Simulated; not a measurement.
# Au4KClO6, PBEsol: a self-consistent calculation at fixed positions

Program: an electronic-structure code (development build), plane waves with its own PAW datasets. The cell is a known structure type with other elements put in, at an estimated volume. It was generated, and needn't be a real material.

## Input

Lengths are in Å, energies in eV and positions fractional. Keys for the starting density, mixing and convergence are left out.

```yaml
crystal:
  lattice:
    - [5.150937, 0.0, 0.0]
    - [-2.575468, 4.460846, 0.0]
    - [0.0, 0.0, 8.721649]
  atoms:
    - { symbol: Au, position: [0.33333, 0.66667, 0.29528] }
    - { symbol: Au, position: [0.66667, 0.33333, 0.29528] }
    - { symbol: Au, position: [0.33333, 0.66667, 0.70472] }
    - { symbol: Au, position: [0.66667, 0.33333, 0.70472] }
    - { symbol: K, position: [0.0, 0.0, 0.0] }
    - { symbol: Cl, position: [0.0, 0.0, 0.5] }
    - { symbol: O, position: [0.5, 0.5, 0.1861] }
    - { symbol: O, position: [0.0, 0.5, 0.1861] }
    - { symbol: O, position: [0.5, 0.0, 0.1861] }
    - { symbol: O, position: [0.5, 0.5, 0.8139] }
    - { symbol: O, position: [0.5, 0.0, 0.8139] }
    - { symbol: O, position: [0.0, 0.5, 0.8139] }
kpoints:
  mp_grid: { grid: [4, 4, 2], shift: [0.0, 0.0, 0.0] }
magnetization:
  spin_polarized: false
scf:
  occupations: { method: fermi_dirac }
  lower_state_search: "off"
hamiltonian:
  pseudopotentials: { kind: paw }
  xc: pbesol
basis:
  ecutwfc: 420
```

## Result

- Free energy: -57939.6219 eV per cell, -4828.3018 eV per atom (its zero depends on the PAW datasets)
- Energy extrapolated to zero smearing: -57939.4669 eV per cell
- Valence electrons: 128
- k-points at the start of the run: 8
- Spin: not polarised

Electrons near each atom are the smooth valence density's integral over a sphere (radii in Å: Au 1.40, K 1.40, Cl 1.28, O 0.95). The spheres may overlap, only waves up to 11 Å⁻¹ are summed, and the values aren't ionic charges.

| Atom | Electrons |
|---|---|
| Au 1 | 19.20 |
| Au 2 | 19.20 |
| Au 3 | 19.20 |
| Au 4 | 19.20 |
| K 5 | 7.81 |
| Cl 6 | 6.04 |
| O 7 | 5.94 |
| O 8 | 5.94 |
| O 9 | 5.94 |
| O 10 | 5.94 |
| O 11 | 5.94 |
| O 12 | 5.94 |

Long-wave Fourier components of the smooth valence density, as its integral over the cell times exp(-iG·r), in electrons:

| h k l | d, Å | Re | Im |
|---|---|---|---|
| 0 0 1 | 8.722 | -4.53 | 0.00 |
| 1 0 0 | 4.461 | -28.3 | 0.00 |
| 1 -1 0 | 4.461 | -28.3 | 0.00 |
| 0 1 0 | 4.461 | -28.3 | 0.00 |
| 0 0 2 | 4.361 | -59.2 | 0.00 |
| 1 0 1 | 3.971 | 5.41 | 0.00 |
| 1 0 -1 | 3.971 | 5.41 | 0.00 |
| 1 -1 1 | 3.971 | 5.41 | 0.00 |
| 1 -1 -1 | 3.971 | 5.41 | 0.00 |
| 0 1 1 | 3.971 | 5.41 | 0.00 |
| 0 1 -1 | 3.971 | 5.41 | 0.00 |
| 1 0 2 | 3.118 | 35.1 | 0.00 |
| 1 0 -2 | 3.118 | 35.1 | 0.00 |
| 1 -1 2 | 3.118 | 35.1 | 0.00 |

This state isn't known to be the ground state.
